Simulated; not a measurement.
# ZnPr, PBE: a self-consistent calculation at fixed positions

Program: an electronic-structure code (development build), plane waves with its own PAW datasets. The cell matches entry 1538181 of the Crystallography Open Database, at 1.035 times its volume per atom.

## Input

Lengths are in Å, energies in eV and positions fractional. Keys for the starting density, mixing and convergence are left out.

```yaml
crystal:
  lattice:
    - [3.720583, 0.0, 0.0]
    - [0.0, 3.720583, 0.0]
    - [0.0, 0.0, 3.720583]
  atoms:
    - { symbol: Zn, position: [0.5, 0.5, 0.5] }
    - { symbol: Pr, position: [0.0, 0.0, 0.0] }
kpoints:
  mp_grid: { grid: [5, 5, 5], shift: [0.0, 0.0, 0.0] }
magnetization:
  spin_polarized: false
scf:
  occupations: { method: fermi_dirac }
  lower_state_search: "off"
hamiltonian:
  pseudopotentials: { kind: paw }
  xc: pbe
basis:
  ecutwfc: 420
```

## Result

- Free energy: -10253.5815 eV per cell, -5126.7908 eV per atom (its zero depends on the PAW datasets)
- Energy extrapolated to zero smearing: -10253.3483 eV per cell
- Valence electrons: 25
- k-points at the start of the run: 10
- Spin: not polarised

Electrons near each atom are the smooth valence density's integral over a sphere (radii in Å: Zn 1.40, Pr 1.40). The spheres may overlap, only waves up to 11 Å⁻¹ are summed, and the values aren't ionic charges.

| Atom | Electrons |
|---|---|
| Zn 1 | 11.21 |
| Pr 2 | 10.43 |

Long-wave Fourier components of the smooth valence density, as its integral over the cell times exp(-iG·r), in electrons:

| h k l | d, Å | Re | Im |
|---|---|---|---|
| 0 0 1 | 3.721 | -2.19 | 0.00 |
| 0 1 0 | 3.721 | -2.19 | 0.00 |
| 1 0 0 | 3.721 | -2.19 | 0.00 |
| 0 1 1 | 2.631 | 12.3 | 0.00 |
| 0 1 -1 | 2.631 | 12.3 | 0.00 |
| 1 0 1 | 2.631 | 12.3 | 0.00 |
| 1 0 -1 | 2.631 | 12.3 | 0.00 |
| 1 1 0 | 2.631 | 12.3 | 0.00 |
| 1 -1 0 | 2.631 | 12.3 | 0.00 |
| 1 1 1 | 2.148 | -3.62 | 0.00 |
| 1 1 -1 | 2.148 | -3.62 | 0.00 |
| 1 -1 1 | 2.148 | -3.62 | 0.00 |
| 1 -1 -1 | 2.148 | -3.62 | 0.00 |
| 0 0 2 | 1.860 | 7.90 | 0.00 |

This state isn't known to be the ground state.
